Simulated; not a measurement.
# Ag2YbIn, r2SCAN: a self-consistent calculation at fixed positions

Program: an electronic-structure code (development build), plane waves with its own PAW datasets. The cell is a known structure type with other elements put in, at an estimated volume. It was generated, and needn't be a real material.

## Input

Lengths are in Å, energies in eV and positions fractional. Keys for the starting density, mixing and convergence are left out.

```yaml
crystal:
  lattice:
    - [0.0, 3.43709841, 3.43709841]
    - [3.43709841, 0.0, 3.43709841]
    - [3.43709841, 3.43709841, 0.0]
  atoms:
    - { symbol: Ag, position: [0.25, 0.25, 0.25] }
    - { symbol: Ag, position: [0.75, 0.75, 0.75] }
    - { symbol: Yb, position: [0.0, 0.0, 0.0] }
    - { symbol: In, position: [0.5, 0.5, 0.5] }
kpoints:
  mp_grid: { grid: [5, 5, 5], shift: [0.0, 0.0, 0.0] }
magnetization:
  spin_polarized: false
scf:
  occupations: { method: gaussian, width: 0.0535 }
  lower_state_search: standard
hamiltonian:
  pseudopotentials: { kind: paw }
  xc: r2scan
basis:
  ecutwfc: 500
```

## Result

- Free energy: -34626.8768 eV per cell, -8656.7192 eV per atom (its zero depends on the PAW datasets)
- Energy extrapolated to zero smearing: -34626.8722 eV per cell
- Valence electrons: 75
- k-points at the start of the run: 10
- Spin: not polarised

Electrons near each atom are the smooth valence density's integral over a sphere (radii in Å: Ag 1.40, Yb 1.40, In 1.40). The spheres may overlap, only waves up to 11 Å⁻¹ are summed, and the values aren't ionic charges.

| Atom | Electrons |
|---|---|
| Ag 1 | 18.16 |
| Ag 2 | 18.16 |
| Yb 3 | 22.11 |
| In 4 | 11.52 |

Long-wave Fourier components of the smooth valence density, as its integral over the cell times exp(-iG·r), in electrons:

| h k l | d, Å | Re | Im |
|---|---|---|---|
| 0 1 0 | 3.969 | 9.55 | 0.00 |
| 1 0 0 | 3.969 | 9.55 | 0.00 |
| 0 0 1 | 3.969 | 9.55 | 0.00 |
| 1 1 1 | 3.969 | 9.55 | 0.00 |
| 1 1 0 | 3.437 | -1.50 | 0.00 |
| 0 1 1 | 3.437 | -1.50 | 0.00 |
| 1 0 1 | 3.437 | -1.50 | 0.00 |
| 1 -1 0 | 2.430 | 41.3 | 0.00 |
| 0 1 -1 | 2.430 | 41.3 | 0.00 |
| 1 0 -1 | 2.430 | 41.3 | 0.00 |
| 1 2 1 | 2.430 | 41.3 | 0.00 |
| 2 1 1 | 2.430 | 41.3 | 0.00 |
| 1 1 2 | 2.430 | 41.3 | 0.00 |
| 0 2 1 | 2.073 | 7.44 | 0.00 |

This state isn't known to be the ground state.
